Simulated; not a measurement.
# Cu9OsAs4, PBE: a self-consistent calculation at fixed positions

Program: an electronic-structure code (development build), plane waves with its own PAW datasets. The cell is a crystal's, with a point defect. It was generated, and needn't be a real material.

## Input

Lengths are in Å, energies in eV and positions fractional. Keys for the starting density, mixing and convergence are left out.

```yaml
crystal:
  lattice:
    - [0.002669, 0.003608, 5.559967]
    - [6.073618, -0.012871, 0.002905]
    - [3.023009, 5.85736, -2.774728]
  atoms:
    - { symbol: Cu, position: [0.383394, 0.953614, 0.808932] }
    - { symbol: Cu, position: [0.632033, 0.105454, 0.233275] }
    - { symbol: Cu, position: [0.091214, 0.768841, 0.155811] }
    - { symbol: Cu, position: [0.849344, 0.266809, 0.82302] }
    - { symbol: Cu, position: [0.524147, 0.746802, 0.515012] }
    - { symbol: Os, position: [0.975298, 0.286758, 0.45946] }
    - { symbol: Cu, position: [0.516864, 0.269807, 0.484685] }
    - { symbol: Cu, position: [0.000738, 0.74921, 0.517269] }
    - { symbol: Cu, position: [0.251781, 0.532111, 0.999056] }
    - { symbol: Cu, position: [0.765045, 0.477644, 0.019955] }
    - { symbol: As, position: [0.135677, 0.119283, 0.241683] }
    - { symbol: As, position: [0.891683, 0.90205, 0.768464] }
    - { symbol: As, position: [0.39406, 0.348432, 0.767867] }
    - { symbol: As, position: [0.604264, 0.644345, 0.247264] }
kpoints:
  mp_grid: { grid: [4, 4, 3], shift: [0.5, 0.5, 0.5] }
magnetization:
  spin_polarized: false
scf:
  occupations: { method: fermi_dirac }
  lower_state_search: "off"
hamiltonian:
  pseudopotentials: { kind: paw }
  xc: pbe
basis:
  ecutwfc: 420
```

## Result

- Free energy: -90432.7520 eV per cell, -6459.4823 eV per atom (its zero depends on the PAW datasets)
- Energy extrapolated to zero smearing: -90432.6390 eV per cell
- Valence electrons: 247
- k-points at the start of the run: 24
- Spin: not polarised

Electrons near each atom are the smooth valence density's integral over a sphere (radii in Å: Cu 1.40, Os 1.40, As 1.40). The spheres may overlap, only waves up to 11 Å⁻¹ are summed, and the values aren't ionic charges.

| Atom | Electrons |
|---|---|
| Cu 1 | 18.66 |
| Cu 2 | 18.69 |
| Cu 3 | 18.69 |
| Cu 4 | 18.71 |
| Cu 5 | 18.61 |
| Os 6 | 14.95 |
| Cu 7 | 18.84 |
| Cu 8 | 18.54 |
| Cu 9 | 18.70 |
| Cu 10 | 18.80 |
| As 11 | 14.31 |
| As 12 | 14.39 |
| As 13 | 14.31 |
| As 14 | 14.39 |

Long-wave Fourier components of the smooth valence density, as its integral over the cell times exp(-iG·r), in electrons:

| h k l | d, Å | Re | Im |
|---|---|---|---|
| 0 0 1 | 5.866 | -0.95 | -3.76 |
| 0 1 0 | 5.403 | -4.68 | -1.88 |
| 0 1 1 | 5.384 | -9.73 | 1.35 |
| 1 0 0 | 5.027 | -4.33 | 10.4 |
| 1 0 -1 | 5.022 | 8.91 | -5.35 |
| 1 1 0 | 4.103 | 20.1 | 7.58 |
| 1 -1 -1 | 4.099 | -12.8 | 1.99 |
| 1 -1 0 | 3.366 | -14.3 | -16.9 |
| 1 1 -1 | 3.365 | 10.5 | -2.88 |
| 1 1 1 | 3.359 | 11.4 | -6.62 |
| 1 -1 -2 | 3.354 | 6.32 | 5.93 |
| 0 1 -1 | 3.294 | -26.9 | -5.58 |
| 0 1 2 | 3.281 | -25.0 | 24.7 |
| 1 0 1 | 3.200 | 16.1 | -9.87 |

This state isn't known to be the ground state.
